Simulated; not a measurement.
# Zn2P2In6, r2SCAN: a self-consistent calculation at fixed positions

Program: an electronic-structure code (development build), plane waves with its own PAW datasets. The cell is a slab in vacuum. It was generated, and needn't be a real material.

## Input

Lengths are in Å, energies in eV and positions fractional. Keys for the starting density, mixing and convergence are left out.

```yaml
crystal:
  lattice:
    - [6.333605, 0.0, 0.0]
    - [3.176231, 6.901451, 0.0]
    - [0.0, 0.0, 21.82199759]
  atoms:
    - { symbol: Zn, position: [0.638521, 0.974252, 0.38951521] }
    - { symbol: Zn, position: [0.188216, 0.888083, 0.47119875] }
    - { symbol: P, position: [0.62028, 0.038006, 0.5681439] }
    - { symbol: P, position: [0.803214, 0.658991, 0.53709485] }
    - { symbol: In, position: [0.656969, 0.186146, 0.49437501] }
    - { symbol: In, position: [0.305321, 0.070758, 0.57889642] }
    - { symbol: In, position: [0.209606, 0.204845, 0.41032835] }
    - { symbol: In, position: [0.711718, 0.533553, 0.61048479] }
    - { symbol: In, position: [0.128602, 0.592765, 0.51799692] }
    - { symbol: In, position: [0.624864, 0.681776, 0.4515693] }
kpoints:
  mp_grid: { grid: [3, 3, 1], shift: [0.0, 0.0, 0.0] }
magnetization:
  spin_polarized: false
scf:
  occupations: { method: methfessel_paxton, width: 0.2003 }
  lower_state_search: "off"
hamiltonian:
  pseudopotentials: { kind: paw }
  xc: r2scan
efield:
  axis: 3
  dipole_correction: true
basis:
  ecutwfc: 500
```

## Result

- Free energy: -41824.1825 eV per cell, -4182.4182 eV per atom (its zero depends on the PAW datasets)
- Energy extrapolated to zero smearing: -41824.1750 eV per cell
- Valence electrons: 112
- k-points at the start of the run: 5
- Spin: not polarised

Electrons near each atom are the smooth valence density's integral over a sphere (radii in Å: Zn 1.40, P 1.39, In 1.40). The spheres may overlap, only waves up to 11 Å⁻¹ are summed, and the values aren't ionic charges.

| Atom | Electrons |
|---|---|
| Zn 1 | 11.09 |
| Zn 2 | 11.18 |
| P 3 | 5.67 |
| P 4 | 5.98 |
| In 5 | 11.77 |
| In 6 | 11.91 |
| In 7 | 11.34 |
| In 8 | 11.68 |
| In 9 | 11.92 |
| In 10 | 11.74 |

Long-wave Fourier components of the smooth valence density, as its integral over the cell times exp(-iG·r), in electrons:

| h k l | d, Å | Re | Im |
|---|---|---|---|
| 0 0 1 | 21.822 | -99.9 | -1.95 |
| 0 0 2 | 10.911 | 68.9 | 3.77 |
| 0 0 3 | 7.274 | -32.0 | -5.15 |
| 0 1 0 | 6.902 | 13.6 | 4.02 |
| 0 1 1 | 6.580 | -12.6 | -15.6 |
| 0 1 -1 | 6.580 | -10.8 | 6.24 |
| 0 1 2 | 5.833 | 7.33 | 22.4 |
| 0 1 -2 | 5.833 | 5.94 | -9.62 |
| 1 1 0 | 5.760 | -20.7 | -10.2 |
| 1 0 0 | 5.753 | -14.2 | 3.34 |
| 1 1 1 | 5.569 | 22.1 | 11.3 |
| 1 1 -1 | 5.569 | 10.0 | 3.15 |
| 1 0 1 | 5.563 | 8.87 | 0.06 |
| 1 0 -1 | 5.563 | 13.8 | -2.58 |

This state isn't known to be the ground state.
